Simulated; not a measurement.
# CuO2Ca2Cl2, PBE: a self-consistent calculation at fixed positions

Program: an electronic-structure code (development build), plane waves with its own PAW datasets. The cell matches entry 2002174 of the Crystallography Open Database, at 0.997 times its volume per atom.

## Input

Lengths are in Å, energies in eV and positions fractional. Keys for the starting density, mixing and convergence are left out.

```yaml
crystal:
  lattice:
    - [0.0, 3.862304, 0.0]
    - [3.862304, 0.0, 0.0]
    - [1.931152, 1.931152, -7.480342]
  atoms:
    - { symbol: Cu, position: [0.0, 0.0, 0.0] }
    - { symbol: O, position: [0.5, 0.0, 0.0] }
    - { symbol: O, position: [0.0, 0.5, 0.0] }
    - { symbol: Ca, position: [0.3957, 0.3957, 0.2086] }
    - { symbol: Ca, position: [0.6043, 0.6043, 0.7914] }
    - { symbol: Cl, position: [0.1826, 0.1826, 0.6348] }
    - { symbol: Cl, position: [0.8174, 0.8174, 0.3652] }
kpoints:
  mp_grid: { grid: [5, 5, 3], shift: [0.5, 0.5, 0.0] }
magnetization:
  spin_polarized: false
scf:
  occupations: { method: fermi_dirac }
  lower_state_search: "off"
hamiltonian:
  pseudopotentials: { kind: paw }
  xc: pbe
basis:
  ecutwfc: 420
```

## Result

- Free energy: -13562.0139 eV per cell, -1937.4306 eV per atom (its zero depends on the PAW datasets)
- Energy extrapolated to zero smearing: -13561.9910 eV per cell
- Valence electrons: 65
- k-points at the start of the run: 24
- Spin: not polarised

Electrons near each atom are the smooth valence density's integral over a sphere (radii in Å: Cu 1.40, O 0.95, Ca 1.40, Cl 1.28). The spheres may overlap, only waves up to 11 Å⁻¹ are summed, and the values aren't ionic charges.

| Atom | Electrons |
|---|---|
| Cu 1 | 19.29 |
| O 2 | 5.70 |
| O 3 | 5.70 |
| Ca 4 | 8.47 |
| Ca 5 | 8.47 |
| Cl 6 | 6.26 |
| Cl 7 | 6.26 |

Long-wave Fourier components of the smooth valence density, as its integral over the cell times exp(-iG·r), in electrons:

| h k l | d, Å | Re | Im |
|---|---|---|---|
| 0 0 1 | 7.480 | 25.8 | 0.00 |
| 0 0 2 | 3.740 | 13.4 | 0.00 |
| 0 1 0 | 3.740 | 9.02 | 0.00 |
| 0 1 1 | 3.740 | 9.02 | 0.00 |
| 1 0 0 | 3.740 | 9.02 | 0.00 |
| 1 0 1 | 3.740 | 9.02 | 0.00 |
| 0 1 -1 | 3.054 | 11.9 | 0.00 |
| 1 0 -1 | 3.054 | 11.9 | 0.00 |
| 0 1 2 | 3.054 | 11.9 | 0.00 |
| 1 0 2 | 3.054 | 11.9 | 0.00 |
| 1 1 1 | 2.731 | 21.8 | 0.00 |
| 1 -1 0 | 2.731 | 21.8 | 0.00 |
| 1 1 0 | 2.565 | 4.32 | 0.00 |
| 1 1 2 | 2.565 | 4.32 | 0.00 |

This state isn't known to be the ground state.
